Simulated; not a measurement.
# O6PtNa8H6Mg6As6, r2SCAN: a self-consistent calculation at fixed positions

Program: an electronic-structure code (development build), plane waves with its own PAW datasets. The cell is a stack of two films. It was generated, and needn't be a real material.

## Input

Lengths are in Å, energies in eV and positions fractional. Keys for the starting density, mixing and convergence are left out.

```yaml
crystal:
  lattice:
    - [4.52545, 0.022713, -0.000212]
    - [-0.025376, -5.062103, -0.048557]
    - [-0.00114, 0.23385, 24.388322]
  atoms:
    - { symbol: O, position: [0.119331, 0.061393, 0.19312] }
    - { symbol: O, position: [0.112955, 0.457876, 0.116349] }
    - { symbol: O, position: [0.115303, 0.027598, 0.05657] }
    - { symbol: O, position: [0.611291, 0.289374, 0.048673] }
    - { symbol: O, position: [0.597717, 0.894438, 0.128711] }
    - { symbol: O, position: [0.615818, 0.333467, 0.185894] }
    - { symbol: Pt, position: [0.857604, 0.186377, 0.120192] }
    - { symbol: Na, position: [0.853749, 0.673826, 0.200753] }
    - { symbol: Na, position: [0.857292, 0.673651, 0.037832] }
    - { symbol: H, position: [0.261282, 0.152962, 0.203468] }
    - { symbol: H, position: [0.266272, 0.435556, 0.083493] }
    - { symbol: H, position: [0.263537, 0.93308, 0.072744] }
    - { symbol: H, position: [0.457882, 0.205011, 0.037877] }
    - { symbol: H, position: [0.459297, 0.902974, 0.155348] }
    - { symbol: H, position: [0.459875, 0.433059, 0.166905] }
    - { symbol: Mg, position: [0.466123, 0.796591, 0.375047] }
    - { symbol: Mg, position: [0.461266, 0.797101, 0.617102] }
    - { symbol: Mg, position: [0.471376, 0.785072, 0.85904] }
    - { symbol: Mg, position: [0.963142, 0.297406, 0.378852] }
    - { symbol: Mg, position: [0.962222, 0.304561, 0.616525] }
    - { symbol: Mg, position: [0.964583, 0.296967, 0.856318] }
    - { symbol: Na, position: [0.46101, 0.294163, 0.294839] }
    - { symbol: Na, position: [0.470654, 0.289318, 0.535854] }
    - { symbol: Na, position: [0.470833, 0.283969, 0.777215] }
    - { symbol: Na, position: [0.96708, 0.795789, 0.46127] }
    - { symbol: Na, position: [0.957453, 0.789903, 0.699612] }
    - { symbol: Na, position: [0.962567, 0.792183, 0.940151] }
    - { symbol: As, position: [0.458023, 0.295648, 0.430914] }
    - { symbol: As, position: [0.465923, 0.294895, 0.670854] }
    - { symbol: As, position: [0.454532, 0.300241, 0.91112] }
    - { symbol: As, position: [0.957422, 0.797347, 0.323054] }
    - { symbol: As, position: [0.964186, 0.797983, 0.564177] }
    - { symbol: As, position: [0.966589, 0.791991, 0.804445] }
kpoints:
  mp_grid: { grid: [4, 4, 1], shift: [0.5, 0.5, 0.0] }
magnetization:
  spin_polarized: false
scf:
  occupations: { method: fermi_dirac }
  lower_state_search: "off"
hamiltonian:
  pseudopotentials: { kind: paw }
  xc: r2scan
basis:
  ecutwfc: 500
```

## Result

- Free energy: -68706.0404 eV per cell, -2082.0012 eV per atom (its zero depends on the PAW datasets)
- Energy extrapolated to zero smearing: -68706.0370 eV per cell
- Valence electrons: 282
- k-points at the start of the run: 8
- Spin: not polarised

Electrons near each atom are the smooth valence density's integral over a sphere (radii in Å: O 0.95, Pt 1.40, Na 1.40, H 0.66, Mg 1.40, As 1.40). The spheres may overlap, only waves up to 11 Å⁻¹ are summed, and the values aren't ionic charges.

| Atom | Electrons |
|---|---|
| O 1 | 5.94 |
| O 2 | 5.95 |
| O 3 | 5.90 |
| O 4 | 5.93 |
| O 5 | 6.03 |
| O 6 | 5.85 |
| Pt 7 | 17.60 |
| Na 8 | 8.51 |
| Na 9 | 8.39 |
| H 10 | 1.53 |
| H 11 | 0.85 |
| H 12 | 1.20 |
| H 13 | 1.43 |
| H 14 | 1.25 |
| H 15 | 1.01 |
| Mg 16 | 8.95 |
| Mg 17 | 8.95 |
| Mg 18 | 8.95 |
| Mg 19 | 8.95 |
| Mg 20 | 8.94 |
| Mg 21 | 8.95 |
| Na 22 | 8.18 |
| Na 23 | 8.33 |
| Na 24 | 8.33 |
| Na 25 | 8.34 |
| Na 26 | 8.32 |
| Na 27 | 8.19 |
| As 28 | 14.19 |
| As 29 | 14.18 |
| As 30 | 14.10 |
| As 31 | 14.13 |
| As 32 | 14.21 |
| As 33 | 14.19 |

Long-wave Fourier components of the smooth valence density, as its integral over the cell times exp(-iG·r), in electrons:

| h k l | d, Å | Re | Im |
|---|---|---|---|
| 0 0 1 | 24.385 | 0.12 | -1.96 |
| 0 0 2 | 12.193 | -1.55 | -7.90 |
| 0 0 3 | 8.128 | -12.3 | -10.5 |
| 0 0 4 | 6.096 | -63.4 | -11.3 |
| 0 1 0 | 5.061 | 3.77 | -11.8 |
| 0 1 -1 | 4.975 | 10.0 | -4.72 |
| 0 1 1 | 4.937 | -5.39 | -13.8 |
| 0 0 5 | 4.877 | 1.80 | -0.44 |
| 0 1 -2 | 4.707 | 12.0 | 2.23 |
| 0 1 2 | 4.643 | -13.0 | -9.90 |
| 1 0 0 | 4.525 | 15.4 | 20.1 |
| 1 0 -1 | 4.449 | -2.62 | 22.8 |
| 1 0 1 | 4.449 | 22.0 | 2.34 |
| 0 1 -3 | 4.334 | 9.58 | 10.5 |

This state isn't known to be the ground state.
